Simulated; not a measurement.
# Sr3As3Na3, PBEsol with spin-orbit coupling: a self-consistent calculation at fixed positions

Program: an electronic-structure code (development build), plane waves with its own PAW datasets. The cell is strained, with displaced atoms. It was generated, and needn't be a real material.

## Input

Lengths are in Å, energies in eV and positions fractional. Keys for the starting density, mixing and convergence are left out.

```yaml
crystal:
  lattice:
    - [4.042458, 6.737416, -0.131669]
    - [-3.895517, 6.652579, 0.050173]
    - [-0.106495, -0.027556, 4.654188]
  atoms:
    - { symbol: Sr, position: [0.567074, 0.439021, 0.481656] }
    - { symbol: Sr, position: [0.44614, 0.963362, 0.50012] }
    - { symbol: Sr, position: [0.97432, 0.602303, 0.483811] }
    - { symbol: As, position: [0.00945, 0.976502, 0.504794] }
    - { symbol: As, position: [0.347715, 0.319109, 0.03303] }
    - { symbol: As, position: [0.672601, 0.670329, 0.002633] }
    - { symbol: Na, position: [0.260333, 0.751596, 0.999567] }
    - { symbol: Na, position: [0.758682, 0.987314, 0.980934] }
    - { symbol: Na, position: [0.977096, 0.25336, 0.0373] }
kpoints:
  mp_grid: { grid: [3, 3, 4], shift: [0.0, 0.5, 0.5] }
magnetization:
  noncollinear: true
  spin_orbit: true
scf:
  occupations: { method: fermi_dirac, width: 0.1273 }
hamiltonian:
  pseudopotentials: { kind: paw_fr }
  xc: pbesol
basis:
  ecutwfc: 420
```

## Result

- Free energy: -29352.7452 eV per cell, -3261.4161 eV per atom (its zero depends on the PAW datasets)
- Energy extrapolated to zero smearing: -29352.7436 eV per cell
- Valence electrons: 102
- k-points at the start of the run: 18
- Spin: spinor wavefunctions, with every site's spin moment under 0.01 μB

Electrons near each atom are the smooth valence density's integral over a sphere (radii in Å: Sr 1.40, As 1.40, Na 1.40). The spheres may overlap, only waves up to 11 Å⁻¹ are summed, and the values aren't ionic charges.

| Atom | Electrons |
|---|---|
| Sr 1 | 8.03 |
| Sr 2 | 8.04 |
| Sr 3 | 8.05 |
| As 4 | 13.99 |
| As 5 | 13.97 |
| As 6 | 14.13 |
| Na 7 | 8.37 |
| Na 8 | 8.38 |
| Na 9 | 8.32 |

Long-wave Fourier components of the smooth valence density, as the integral over the cell of the density times exp(-iG·r), in electrons:

| h k l | d, Å | Re | Im |
|---|---|---|---|
| 1 0 0 | 6.888 | 0.32 | 3.20 |
| 0 1 0 | 6.760 | 3.20 | 5.97 |
| 1 1 0 | 6.694 | 2.30 | 0.26 |
| 0 0 1 | 4.650 | 14.9 | -4.78 |
| 1 -1 0 | 3.965 | 21.8 | 0.73 |
| 1 0 -1 | 3.938 | -9.88 | 1.04 |
| 2 1 0 | 3.925 | 21.7 | -6.67 |
| 0 1 1 | 3.892 | -14.4 | -0.26 |
| 1 2 0 | 3.854 | 20.3 | 4.94 |
| 1 1 -1 | 3.839 | -11.2 | -1.88 |
| 1 1 1 | 3.799 | -11.8 | 0.73 |
| 1 0 1 | 3.775 | -13.6 | 1.54 |
| 0 1 -1 | 3.773 | -6.66 | -7.10 |
| 2 0 0 | 3.444 | 6.69 | 4.63 |

This state isn't known to be the ground state.
